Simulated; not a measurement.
# Rb4H4, PBE: a self-consistent calculation at fixed positions

Program: an electronic-structure code (development build), plane waves with its own PAW datasets. The cell is strained, with displaced atoms. It was generated, and needn't be a real material.

## Input

Lengths are in Å, energies in eV and positions fractional. Keys for the starting density, mixing and convergence are left out.

```yaml
crystal:
  lattice:
    - [-2.901437, 2.929466, 5.823477]
    - [2.929403, -2.903968, 5.824711]
    - [2.928045, 2.929342, 0.013366]
  atoms:
    - { symbol: Rb, position: [0.988064, 0.993443, 0.984872] }
    - { symbol: Rb, position: [0.995513, 0.506327, 0.480255] }
    - { symbol: Rb, position: [0.511894, 0.98602, 0.492191] }
    - { symbol: Rb, position: [0.500528, 0.519434, 0.009983] }
    - { symbol: H, position: [0.241028, 0.250193, 0.010427] }
    - { symbol: H, position: [0.253943, 0.753352, 0.506559] }
    - { symbol: H, position: [0.743337, 0.246303, 0.497545] }
    - { symbol: H, position: [0.729714, 0.748859, 0.98759] }
kpoints:
  mp_grid: { grid: [3, 3, 4], shift: [0.5, 0.5, 0.5] }
magnetization:
  spin_polarized: false
scf:
  occupations: { method: fermi_dirac }
  lower_state_search: "off"
hamiltonian:
  pseudopotentials: { kind: paw }
  xc: pbe
basis:
  ecutwfc: 420
```

## Result

- Free energy: -13133.9756 eV per cell, -1641.7470 eV per atom (its zero depends on the PAW datasets)
- Energy extrapolated to zero smearing: -13133.9756 eV per cell
- Valence electrons: 40
- k-points at the start of the run: 18
- Spin: not polarised

Electrons near each atom are the smooth valence density's integral over a sphere (radii in Å: Rb 1.40, H 0.66). The spheres may overlap, only waves up to 11 Å⁻¹ are summed, and the values aren't ionic charges.

| Atom | Electrons |
|---|---|
| Rb 1 | 7.47 |
| Rb 2 | 7.47 |
| Rb 3 | 7.47 |
| Rb 4 | 7.47 |
| H 5 | 0.60 |
| H 6 | 0.61 |
| H 7 | 0.61 |
| H 8 | 0.62 |

Long-wave Fourier components of the smooth valence density, as its integral over the cell times exp(-iG·r), in electrons:

| h k l | d, Å | Re | Im |
|---|---|---|---|
| 0 1 0 | 6.732 | 0.07 | 2.12 |
| 1 0 0 | 6.730 | -0.17 | 1.31 |
| 1 1 0 | 5.824 | -0.09 | -0.27 |
| 0 0 1 | 4.142 | 0.01 | -0.76 |
| 1 -1 0 | 4.124 | 0.04 | 1.57 |
| 1 0 1 | 3.534 | -0.09 | 0.29 |
| 0 1 1 | 3.533 | -0.19 | 1.35 |
| 0 1 -1 | 3.522 | 0.08 | -0.97 |
| 1 0 -1 | 3.521 | 0.07 | -0.51 |
| 1 2 0 | 3.513 | 0.34 | 1.24 |
| 2 1 0 | 3.513 | -0.09 | 1.19 |
| 1 1 1 | 3.386 | 15.2 | 0.76 |
| 0 2 0 | 3.366 | 15.1 | -0.32 |
| 2 0 0 | 3.365 | 15.3 | -0.12 |

This state isn't known to be the ground state.
